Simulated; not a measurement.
# NiBe2O2, PBE: a self-consistent calculation at fixed positions

Program: an electronic-structure code (development build), plane waves with its own PAW datasets. The cell is a known structure type with other elements put in, at an estimated volume. It was generated, and needn't be a real material.

## Input

Lengths are in Å, energies in eV and positions fractional. Keys for the starting density, mixing and convergence are left out.

```yaml
crystal:
  lattice:
    - [0.0, 2.591178, 0.0]
    - [3.490024, 0.0, 0.0]
    - [1.745012, 1.295589, -4.207983]
  atoms:
    - { symbol: Ni, position: [0.0, 0.5, 0.0] }
    - { symbol: Be, position: [0.293, 0.793, 0.414] }
    - { symbol: Be, position: [0.707, 0.207, 0.586] }
    - { symbol: O, position: [0.356, 0.356, 0.288] }
    - { symbol: O, position: [0.644, 0.644, 0.712] }
kpoints:
  mp_grid: { grid: [7, 6, 4], shift: [0.5, 0.0, 0.5] }
magnetization:
  spin_polarized: false
scf:
  occupations: { method: fermi_dirac }
  lower_state_search: "off"
hamiltonian:
  pseudopotentials: { kind: paw }
  xc: pbe
basis:
  ecutwfc: 420
```

## Result

- Free energy: -7156.9529 eV per cell, -1431.3906 eV per atom (its zero depends on the PAW datasets)
- Energy extrapolated to zero smearing: -7156.9090 eV per cell
- Valence electrons: 34
- k-points at the start of the run: 84
- Spin: not polarised

Electrons near each atom are the smooth valence density's integral over a sphere (radii in Å: Ni 1.38, Be 1.31, O 0.95). The spheres may overlap, only waves up to 11 Å⁻¹ are summed, and the values aren't ionic charges.

| Atom | Electrons |
|---|---|
| Ni 1 | 19.72 |
| Be 2 | 3.02 |
| Be 3 | 3.02 |
| O 4 | 5.96 |
| O 5 | 5.96 |

Long-wave Fourier components of the smooth valence density, as its integral over the cell times exp(-iG·r), in electrons:

| h k l | d, Å | Re | Im |
|---|---|---|---|
| 0 0 1 | 4.208 | 11.4 | 0.00 |
| 0 1 0 | 3.224 | -19.3 | 0.00 |
| 0 1 1 | 3.224 | -19.3 | 0.00 |
| 1 0 0 | 2.477 | 7.58 | 0.00 |
| 1 0 1 | 2.477 | 7.58 | 0.00 |
| 0 1 2 | 2.187 | -5.20 | 0.00 |
| 0 1 -1 | 2.187 | -5.20 | 0.00 |
| 0 0 2 | 2.104 | 5.48 | 0.00 |
| 1 1 1 | 2.080 | -4.59 | 0.00 |
| 1 -1 0 | 2.080 | -4.59 | 0.00 |
| 1 0 2 | 1.903 | 15.4 | 0.00 |
| 1 0 -1 | 1.903 | 15.3 | 0.00 |
| 1 1 0 | 1.865 | -11.2 | 0.00 |
| 1 1 2 | 1.865 | -11.2 | 0.00 |

This state isn't known to be the ground state.
